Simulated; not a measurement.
# Hg2Se, PBE: a self-consistent calculation at fixed positions

Program: an electronic-structure code (development build), plane waves with its own PAW datasets. The cell is a known structure type with other elements put in, then strained and with its atoms displaced. It was generated, and needn't be a real material.

## Input

Lengths are in Å, energies in eV and positions fractional. Keys for the starting density, mixing and convergence are left out.

```yaml
crystal:
  lattice:
    - [2.608687, 4.489641, -0.001265]
    - [-2.579438, 4.472754, -0.009018]
    - [0.00498, -0.003814, 3.30463]
  atoms:
    - { symbol: Hg, position: [0.316695, 0.346103, 0.475594] }
    - { symbol: Hg, position: [0.692566, 0.665421, 0.509749] }
    - { symbol: Se, position: [0.995782, 0.008594, 0.967377] }
kpoints:
  mp_grid: { grid: [4, 4, 5], shift: [0.5, 0.5, 0.0] }
magnetization:
  spin_polarized: false
scf:
  occupations: { method: fermi_dirac }
  lower_state_search: "off"
hamiltonian:
  pseudopotentials: { kind: paw }
  xc: pbe
basis:
  ecutwfc: 420
```

## Result

- Free energy: -33095.1052 eV per cell, -11031.7017 eV per atom (its zero depends on the PAW datasets)
- Energy extrapolated to zero smearing: -33095.0647 eV per cell
- Valence electrons: 56
- k-points at the start of the run: 40
- Spin: not polarised

Electrons near each atom are the smooth valence density's integral over a sphere (radii in Å: Hg 1.40, Se 1.40). The spheres may overlap, only waves up to 11 Å⁻¹ are summed, and the values aren't ionic charges.

| Atom | Electrons |
|---|---|
| Hg 1 | 18.45 |
| Hg 2 | 18.46 |
| Se 3 | 14.63 |

Long-wave Fourier components of the smooth valence density, as its integral over the cell times exp(-iG·r), in electrons:

| h k l | d, Å | Re | Im |
|---|---|---|---|
| 1 0 0 | 4.503 | 1.10 | 0.70 |
| 1 1 0 | 4.481 | -5.07 | 0.83 |
| 0 1 0 | 4.477 | -3.91 | -0.09 |
| 0 0 1 | 3.305 | -15.5 | 1.10 |
| 1 0 1 | 2.666 | 15.9 | 2.39 |
| 0 1 -1 | 2.664 | 23.6 | -3.70 |
| 1 1 -1 | 2.663 | 20.5 | -3.50 |
| 1 0 -1 | 2.662 | 20.4 | -2.56 |
| 1 1 1 | 2.657 | 24.5 | 1.47 |
| 0 1 1 | 2.654 | 19.7 | 1.59 |
| 2 1 0 | 2.596 | 30.9 | -2.01 |
| 1 -1 0 | 2.594 | 31.2 | 0.94 |
| 1 2 0 | 2.582 | 31.2 | -2.98 |
| 2 0 0 | 2.251 | -4.48 | 1.22 |

This state isn't known to be the ground state.
